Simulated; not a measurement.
# Lu4Ba3O9, PBE: a self-consistent calculation at fixed positions

Program: an electronic-structure code (development build), plane waves with its own PAW datasets. The cell is disordered. It was generated, and needn't be a real material.

## Input

Lengths are in Å, energies in eV and positions fractional. Keys for the starting density, mixing and convergence are left out.

```yaml
crystal:
  lattice:
    - [6.571383, -0.450679, -0.18283]
    - [0.711903, 5.347418, 0.165303]
    - [1.008585, 0.365014, 7.366501]
  atoms:
    - { symbol: Lu, position: [0.322641, 0.4525, 0.303509] }
    - { symbol: Ba, position: [0.978567, 0.890423, 0.634676] }
    - { symbol: Lu, position: [0.84616, 0.424489, 0.448651] }
    - { symbol: Ba, position: [0.487866, 0.797077, 0.73778] }
    - { symbol: Lu, position: [0.198642, 0.363295, 0.70754] }
    - { symbol: Lu, position: [0.141587, 0.976617, 0.224583] }
    - { symbol: Ba, position: [0.833877, 0.544489, 0.020157] }
    - { symbol: O, position: [0.255788, 0.321339, 0.023589] }
    - { symbol: O, position: [0.697731, 0.893582, 0.408491] }
    - { symbol: O, position: [0.886505, 0.12135, 0.907976] }
    - { symbol: O, position: [0.144751, 0.791353, 0.924672] }
    - { symbol: O, position: [0.818625, 0.003308, 0.116108] }
    - { symbol: O, position: [0.253206, 0.056157, 0.929597] }
    - { symbol: O, position: [0.612222, 0.686442, 0.290449] }
    - { symbol: O, position: [0.479318, 0.160909, 0.948397] }
    - { symbol: O, position: [0.646347, 0.249425, 0.253469] }
kpoints:
  mp_grid: { grid: [3, 4, 3], shift: [0.0, 0.0, 0.5] }
magnetization:
  spin_polarized: false
scf:
  occupations: { method: fermi_dirac }
  lower_state_search: "off"
hamiltonian:
  pseudopotentials: { kind: paw }
  xc: pbe
basis:
  ecutwfc: 420
```

## Result

- Free energy: -81868.0065 eV per cell, -5116.7504 eV per atom (its zero depends on the PAW datasets)
- Energy extrapolated to zero smearing: -81867.8656 eV per cell
- Valence electrons: 184
- k-points at the start of the run: 19
- Spin: not polarised

Electrons near each atom are the smooth valence density's integral over a sphere (radii in Å: Lu 1.40, Ba 1.40, O 0.95). The spheres may overlap, only waves up to 11 Å⁻¹ are summed, and the values aren't ionic charges.

| Atom | Electrons |
|---|---|
| Lu 1 | 22.99 |
| Ba 2 | 7.70 |
| Lu 3 | 22.96 |
| Ba 4 | 7.53 |
| Lu 5 | 23.03 |
| Lu 6 | 22.96 |
| Ba 7 | 7.57 |
| O 8 | 5.63 |
| O 9 | 5.48 |
| O 10 | 5.53 |
| O 11 | 5.64 |
| O 12 | 5.46 |
| O 13 | 5.72 |
| O 14 | 5.54 |
| O 15 | 5.48 |
| O 16 | 5.51 |

Long-wave Fourier components of the smooth valence density, as its integral over the cell times exp(-iG·r), in electrons:

| h k l | d, Å | Re | Im |
|---|---|---|---|
| 0 0 1 | 7.373 | -5.96 | -25.6 |
| 1 0 0 | 6.544 | 23.0 | -27.6 |
| 0 1 0 | 5.364 | -13.5 | -24.0 |
| 1 0 1 | 5.154 | 3.39 | -10.5 |
| 1 0 -1 | 4.670 | -9.77 | -20.5 |
| 0 1 1 | 4.538 | 35.2 | 0.83 |
| 1 1 0 | 4.262 | -4.05 | -1.93 |
| 0 1 -1 | 4.161 | 28.1 | 2.06 |
| 1 -1 0 | 4.044 | 23.0 | 4.33 |
| 1 1 1 | 3.929 | 4.37 | -21.7 |
| 0 0 2 | 3.687 | -24.9 | 17.2 |
| 1 -1 -1 | 3.557 | 24.6 | -2.84 |
| 1 -1 1 | 3.535 | -9.49 | -22.7 |
| 1 1 -1 | 3.489 | 10.8 | 36.6 |

This state isn't known to be the ground state.
